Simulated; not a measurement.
# Y2O3, BLYP: a self-consistent calculation at fixed positions

Program: an electronic-structure code (development build), plane waves with its own PAW datasets. The cell is a known structure type with other elements put in, at an estimated volume. It was generated, and needn't be a real material.

## Input

Lengths are in Å, energies in eV and positions fractional. Keys for the starting density, mixing and convergence are left out.

```yaml
crystal:
  lattice:
    - [3.834765, 0.0, 0.0]
    - [-1.917382, 3.321004, 0.0]
    - [0.0, 0.0, 5.971695]
  atoms:
    - { symbol: "Y", position: [0.3333, 0.6667, 0.25] }
    - { symbol: "Y", position: [0.6667, 0.3333, 0.75] }
    - { symbol: O, position: [0.25, 0.25, 0.0] }
    - { symbol: O, position: [0.75, 0.0, 0.0] }
    - { symbol: O, position: [0.0, 0.75, 0.0] }
kpoints:
  mp_grid: { grid: [5, 5, 3], shift: [0.0, 0.0, 0.5] }
magnetization:
  spin_polarized: false
scf:
  occupations: { method: fermi_dirac }
  lower_state_search: "off"
hamiltonian:
  pseudopotentials: { kind: paw }
  xc: blyp
basis:
  ecutwfc: 420
```

## Result

- Free energy: -9425.1297 eV per cell, -1885.0259 eV per atom (its zero depends on the PAW datasets)
- Energy extrapolated to zero smearing: -9425.0863 eV per cell
- Valence electrons: 40
- k-points at the start of the run: 24
- Spin: not polarised

Electrons near each atom are the smooth valence density's integral over a sphere (radii in Å: Y 1.40, O 0.95). The spheres may overlap, only waves up to 11 Å⁻¹ are summed, and the values aren't ionic charges.

| Atom | Electrons |
|---|---|
| Y 1 | 9.27 |
| Y 2 | 9.27 |
| O 3 | 5.78 |
| O 4 | 5.78 |
| O 5 | 5.78 |

Long-wave Fourier components of the smooth valence density, as the integral over the cell of the density times exp(-iG·r), in electrons:

| h k l | d, Å | Re | Im |
|---|---|---|---|
| 0 0 1 | 5.972 | 16.7 | 0.00 |
| 0 1 0 | 3.321 | -1.34 | 0.00 |
| 1 0 0 | 3.321 | -1.34 | 0.00 |
| 1 -1 0 | 3.321 | -1.34 | 0.00 |
| 0 0 2 | 2.986 | 3.00 | 0.00 |
| 0 1 1 | 2.902 | 13.0 | 0.00 |
| 0 1 -1 | 2.902 | -4.77 | 0.00 |
| 1 0 1 | 2.902 | -4.77 | 0.00 |
| 1 0 -1 | 2.902 | 13.0 | 0.00 |
| 1 -1 1 | 2.902 | 13.0 | 0.00 |
| 1 -1 -1 | 2.902 | -4.77 | 0.00 |
| 0 1 2 | 2.220 | 6.77 | 0.00 |
| 0 1 -2 | 2.220 | 6.79 | 0.00 |
| 1 0 2 | 2.220 | 6.79 | 0.00 |

This state isn't known to be the ground state.
